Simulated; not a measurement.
# In2Sm2Ag4, PBE: a self-consistent calculation at fixed positions

Program: an electronic-structure code (development build), plane waves with its own PAW datasets. The cell is strained, with displaced atoms. It was generated, and needn't be a real material.

## Input

Lengths are in Å, energies in eV and positions fractional. Keys for the starting density, mixing and convergence are left out.

```yaml
crystal:
  lattice:
    - [-3.448916, -0.02824, 3.495626]
    - [3.438378, -0.003524, 3.485089]
    - [0.024716, 6.931545, -0.031765]
  atoms:
    - { symbol: In, position: [0.989437, 0.012312, 0.99618], spin: 0.0 }
    - { symbol: In, position: [0.51291, 0.498282, 0.50132], spin: 0.0 }
    - { symbol: Sm, position: [0.023485, 0.021233, 0.500768], spin: 5.0 }
    - { symbol: Sm, position: [0.54984, 0.511915, 0.009509], spin: -5.0 }
    - { symbol: Ag, position: [0.013345, 0.497356, 0.239752], spin: 0.0 }
    - { symbol: Ag, position: [0.50666, 0.043984, 0.749353], spin: 0.0 }
    - { symbol: Ag, position: [0.003178, 0.505355, 0.747491], spin: 0.0 }
    - { symbol: Ag, position: [0.501097, 0.024118, 0.237185], spin: 0.0 }
kpoints:
  mp_grid: { grid: [4, 4, 3], shift: [0.5, 0.0, 0.5] }
magnetization:
  spin_polarized: true
scf:
  occupations: { method: fermi_dirac }
hamiltonian:
  pseudopotentials: { kind: paw }
  xc: pbe
basis:
  ecutwfc: 420
```

## Result

- Free energy: -58048.7348 eV per cell, -7256.0918 eV per atom (its zero depends on the PAW datasets)
- Energy extrapolated to zero smearing: -58048.4562 eV per cell
- Valence electrons: 134
- k-points at the start of the run: 24
- Spin: collinear
- Total spin moment of the cell: about 0.1 μB

Electrons near each atom are the smooth valence density's integral over a sphere (radii in Å: In 1.40, Sm 1.40, Ag 1.40). The spheres may overlap, only waves up to 11 Å⁻¹ are summed, and the values aren't ionic charges. The spin moments are the program's own, from other spheres that don't overlap.

| Atom | Electrons | Spin moment, μB |
|---|---|---|
| In 1 | 11.53 | 0.01 |
| In 2 | 11.51 | -0.01 |
| Sm 3 | 13.83 | 5.54 |
| Sm 4 | 13.88 | -5.49 |
| Ag 5 | 18.17 | 0.00 |
| Ag 6 | 18.16 | 0.00 |
| Ag 7 | 18.16 | 0.00 |
| Ag 8 | 18.16 | 0.00 |

Long-wave Fourier components of the smooth valence density, as its integral over the cell times exp(-iG·r), in electrons:

| h k l | d, Å | Re | Im |
|---|---|---|---|
| 0 0 1 | 6.931 | 2.16 | -0.30 |
| 1 0 0 | 4.910 | 0.43 | 2.64 |
| 0 1 0 | 4.895 | -0.90 | -8.19 |
| 1 0 -1 | 4.029 | -1.81 | 3.94 |
| 0 1 -1 | 4.001 | -3.89 | 0.99 |
| 0 1 1 | 3.996 | -1.58 | 1.95 |
| 1 0 1 | 3.985 | -4.33 | 5.66 |
| 1 1 0 | 3.490 | -19.0 | 1.00 |
| 0 0 2 | 3.466 | -18.5 | -5.58 |
| 1 -1 0 | 3.444 | -18.5 | -6.06 |
| 1 1 -1 | 3.129 | 0.12 | -0.45 |
| 1 1 1 | 3.106 | -3.94 | -0.04 |
| 1 -1 -1 | 3.093 | -4.39 | -0.08 |
| 1 -1 1 | 3.075 | 0.55 | -0.36 |

This state isn't known to be the ground state. An open f shell has many self-consistent states, and a run often ends in a higher one.
